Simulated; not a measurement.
# H4O4Pb4Sc4, a composed functional: a self-consistent calculation at fixed positions

Program: an electronic-structure code (development build), plane waves with its own PAW datasets. The cell is a known structure type with other elements put in, at an estimated volume. It was generated, and needn't be a real material.

## Input

Lengths are in Å, energies in eV and positions fractional. Keys for the starting density, mixing and convergence are left out.

```yaml
crystal:
  lattice:
    - [7.098844, 0.0, 0.0]
    - [0.0, 3.926673, 0.0]
    - [0.0, 0.0, 9.625439]
  atoms:
    - { symbol: H, position: [0.2985, 0.25, 0.3863] }
    - { symbol: H, position: [0.2015, 0.75, 0.8863] }
    - { symbol: H, position: [0.7985, 0.25, 0.1137] }
    - { symbol: H, position: [0.7015, 0.75, 0.6137] }
    - { symbol: O, position: [0.379, 0.25, 0.4617] }
    - { symbol: O, position: [0.121, 0.75, 0.9617] }
    - { symbol: O, position: [0.879, 0.25, 0.0383] }
    - { symbol: O, position: [0.621, 0.75, 0.5383] }
    - { symbol: Pb, position: [0.1941, 0.25, 0.0832] }
    - { symbol: Pb, position: [0.3059, 0.75, 0.5832] }
    - { symbol: Pb, position: [0.6941, 0.25, 0.4168] }
    - { symbol: Pb, position: [0.8059, 0.75, 0.9168] }
    - { symbol: Sc, position: [0.0536, 0.75, 0.32] }
    - { symbol: Sc, position: [0.4464, 0.25, 0.82] }
    - { symbol: Sc, position: [0.5536, 0.75, 0.18] }
    - { symbol: Sc, position: [0.9464, 0.25, 0.68] }
kpoints:
  mp_grid: { grid: [3, 5, 2], shift: [0.0, 0.5, 0.5] }
magnetization:
  spin_polarized: false
scf:
  occupations: { method: fermi_dirac }
  lower_state_search: "off"
hamiltonian:
  pseudopotentials: { kind: paw }
  xc:
    exchange: { pbe: { weight: 1.0, kappa: 1.091, mu: 0.2407 } }
    correlation: pbe
total_charge: -2
basis:
  ecutwfc: 420
```

## Result

- Free energy: -58699.3401 eV per cell, -3668.7088 eV per atom (its zero depends on the PAW datasets)
- Energy extrapolated to zero smearing: -58699.1425 eV per cell
- Valence electrons: 130
- k-points at the start of the run: 6
- Spin: not polarised

Electrons near each atom are the smooth valence density's integral over a sphere (radii in Å: H 0.66, O 0.95, Pb 1.40, Sc 1.40). The spheres may overlap, only waves up to 11 Å⁻¹ are summed, and the values aren't ionic charges.

| Atom | Electrons |
|---|---|
| H 1 | 1.20 |
| H 2 | 1.20 |
| H 3 | 1.20 |
| H 4 | 1.20 |
| O 5 | 5.93 |
| O 6 | 5.93 |
| O 7 | 5.93 |
| O 8 | 5.93 |
| Pb 9 | 12.20 |
| Pb 10 | 12.20 |
| Pb 11 | 12.20 |
| Pb 12 | 12.20 |
| Sc 13 | 9.48 |
| Sc 14 | 9.48 |
| Sc 15 | 9.48 |
| Sc 16 | 9.48 |

Long-wave Fourier components of the smooth valence density, as its integral over the cell times exp(-iG·r), in electrons:

| h k l | d, Å | Re | Im |
|---|---|---|---|
| 1 0 1 | 5.713 | 15.2 | 0.00 |
| 1 0 -1 | 5.713 | 15.2 | 0.00 |
| 0 0 2 | 4.813 | 18.9 | 0.00 |
| 1 0 2 | 3.983 | -14.2 | 0.00 |
| 1 0 -2 | 3.983 | 14.2 | 0.00 |
| 0 1 1 | 3.636 | 2.09 | 0.00 |
| 0 1 -1 | 3.636 | -2.09 | 0.00 |
| 2 0 0 | 3.549 | -5.87 | 0.00 |
| 2 0 1 | 3.330 | -20.8 | 0.00 |
| 2 0 -1 | 3.330 | 20.8 | 0.00 |
| 1 1 1 | 3.236 | -16.0 | 0.00 |
| 1 1 -1 | 3.236 | -16.0 | 0.00 |
| 1 -1 1 | 3.236 | 16.0 | 0.00 |
| 1 -1 -1 | 3.236 | 16.0 | 0.00 |

This state isn't known to be the ground state.
